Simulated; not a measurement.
# CsHgBr2Cl, PBE: a self-consistent calculation at fixed positions

Program: an electronic-structure code (development build), plane waves with its own PAW datasets. The cell is a crystal's, with a point defect. It was generated, and needn't be a real material.

## Input

Lengths are in Å, energies in eV and positions fractional. Keys for the starting density, mixing and convergence are left out.

```yaml
crystal:
  lattice:
    - [5.464372, -0.090942, -0.104187]
    - [-0.090942, 5.896086, -0.020908]
    - [-0.104187, -0.020908, 5.838629]
  atoms:
    - { symbol: Cs, position: [0.979119, 0.997896, 0.995649] }
    - { symbol: Hg, position: [0.48513, 0.480504, 0.471] }
    - { symbol: Br, position: [0.006251, 0.513857, 0.494896] }
    - { symbol: Br, position: [0.505696, 0.034296, 0.512645] }
    - { symbol: Cl, position: [0.474897, 0.528278, 0.032944] }
kpoints:
  mp_grid: { grid: [4, 3, 3], shift: [0.5, 0.0, 0.0] }
magnetization:
  spin_polarized: false
scf:
  occupations: { method: fermi_dirac }
  lower_state_search: "off"
hamiltonian:
  pseudopotentials: { kind: paw }
  xc: pbe
basis:
  ecutwfc: 420
```

## Result

- Free energy: -26135.1776 eV per cell, -5227.0355 eV per atom (its zero depends on the PAW datasets)
- Energy extrapolated to zero smearing: -26135.1695 eV per cell
- Valence electrons: 50
- k-points at the start of the run: 18
- Spin: not polarised

Electrons near each atom are the smooth valence density's integral over a sphere (radii in Å: Cs 1.40, Hg 1.40, Br 1.40, Cl 1.28). The spheres may overlap, only waves up to 11 Å⁻¹ are summed, and the values aren't ionic charges.

| Atom | Electrons |
|---|---|
| Cs 1 | 6.67 |
| Hg 2 | 18.43 |
| Br 3 | 6.06 |
| Br 4 | 6.05 |
| Cl 5 | 6.16 |

Long-wave Fourier components of the smooth valence density, as its integral over the cell times exp(-iG·r), in electrons:

| h k l | d, Å | Re | Im |
|---|---|---|---|
| 0 1 0 | 5.894 | -16.7 | -1.70 |
| 0 0 1 | 5.835 | -16.0 | -3.91 |
| 1 0 0 | 5.460 | -16.5 | -1.71 |
| 0 1 -1 | 4.163 | 15.1 | -1.03 |
| 0 1 1 | 4.130 | 14.9 | 7.72 |
| 1 -1 0 | 4.071 | 15.7 | 0.72 |
| 1 0 -1 | 4.063 | 15.2 | -2.10 |
| 1 1 0 | 3.942 | 15.5 | 5.38 |
| 1 0 1 | 3.915 | 13.9 | 4.55 |
| 1 -1 -1 | 3.374 | 0.74 | 6.27 |
| 1 1 -1 | 3.317 | 0.78 | -0.42 |
| 1 -1 1 | 3.305 | 0.98 | -0.41 |
| 1 1 1 | 3.219 | 1.26 | -6.78 |
| 0 2 0 | 2.947 | 23.2 | 0.24 |

This state isn't known to be the ground state.
